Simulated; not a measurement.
# Pd4In4Nd4, r2SCAN: a self-consistent calculation at fixed positions

Program: an electronic-structure code (development build), plane waves with its own PAW datasets. The cell is a known structure type with other elements put in, then strained and with its atoms displaced. It was generated, and needn't be a real material.

## Input

Lengths are in Å, energies in eV and positions fractional. Keys for the starting density, mixing and convergence are left out.

```yaml
crystal:
  lattice:
    - [7.35793, 0.000387, -0.026349]
    - [0.000231, 4.384436, 0.059478]
    - [-0.030069, 0.11364, 8.274798]
  atoms:
    - { symbol: Pd, position: [0.138758, 0.231273, 0.066432] }
    - { symbol: Pd, position: [0.360873, 0.754117, 0.571231] }
    - { symbol: Pd, position: [0.641559, 0.230459, 0.439294] }
    - { symbol: Pd, position: [0.853149, 0.762619, 0.928857] }
    - { symbol: In, position: [0.261084, 0.272933, 0.363832] }
    - { symbol: In, position: [0.229795, 0.776269, 0.87101] }
    - { symbol: In, position: [0.768402, 0.269633, 0.125662] }
    - { symbol: In, position: [0.726658, 0.760962, 0.636578] }
    - { symbol: Nd, position: [0.0404, 0.248697, 0.680223] }
    - { symbol: Nd, position: [0.461944, 0.735723, 0.171651] }
    - { symbol: Nd, position: [0.529613, 0.24654, 0.818066] }
    - { symbol: Nd, position: [0.961457, 0.756648, 0.312394] }
kpoints:
  mp_grid: { grid: [3, 4, 2], shift: [0.5, 0.0, 0.5] }
magnetization:
  spin_polarized: false
scf:
  occupations: { method: fermi_dirac, width: 0.0467 }
  lower_state_search: standard
hamiltonian:
  pseudopotentials: { kind: paw }
  xc: r2scan
basis:
  ecutwfc: 500
```

## Result

- Free energy: -79766.2401 eV per cell, -6647.1867 eV per atom (its zero depends on the PAW datasets)
- Energy extrapolated to zero smearing: -79766.0140 eV per cell
- Valence electrons: 180
- k-points at the start of the run: 12
- Spin: not polarised

Electrons near each atom are the smooth valence density's integral over a sphere (radii in Å: Pd 1.40, In 1.40, Nd 1.40). The spheres may overlap, only waves up to 11 Å⁻¹ are summed, and the values aren't ionic charges.

| Atom | Electrons |
|---|---|
| Pd 1 | 17.34 |
| Pd 2 | 17.30 |
| Pd 3 | 17.28 |
| Pd 4 | 17.34 |
| In 5 | 11.73 |
| In 6 | 11.78 |
| In 7 | 11.74 |
| In 8 | 11.76 |
| Nd 9 | 11.55 |
| Nd 10 | 11.56 |
| Nd 11 | 11.57 |
| Nd 12 | 11.55 |

Long-wave Fourier components of the smooth valence density, as the integral over the cell of the density times exp(-iG·r), in electrons:

| h k l | d, Å | Re | Im |
|---|---|---|---|
| 0 0 1 | 8.272 | 1.78 | 1.80 |
| 1 0 0 | 7.358 | -0.30 | -0.15 |
| 1 0 -1 | 5.518 | 22.3 | 1.72 |
| 1 0 1 | 5.478 | 21.1 | -1.97 |
| 0 1 0 | 4.383 | 4.54 | 0.12 |
| 0 0 2 | 4.136 | 11.4 | -2.00 |
| 0 1 1 | 3.918 | -17.9 | 4.18 |
| 0 1 -1 | 3.830 | 19.5 | -2.51 |
| 1 1 0 | 3.766 | 0.54 | -0.92 |
| 1 -1 0 | 3.765 | 2.32 | 1.46 |
| 2 0 0 | 3.679 | -16.6 | -1.14 |
| 1 0 -2 | 3.617 | 0.35 | -0.41 |
| 1 0 2 | 3.595 | -3.21 | 2.85 |
| 1 -1 -1 | 3.463 | 13.0 | -3.33 |

This state isn't known to be the ground state. Spin polarisation was switched off, and a magnetic state may lie much lower.
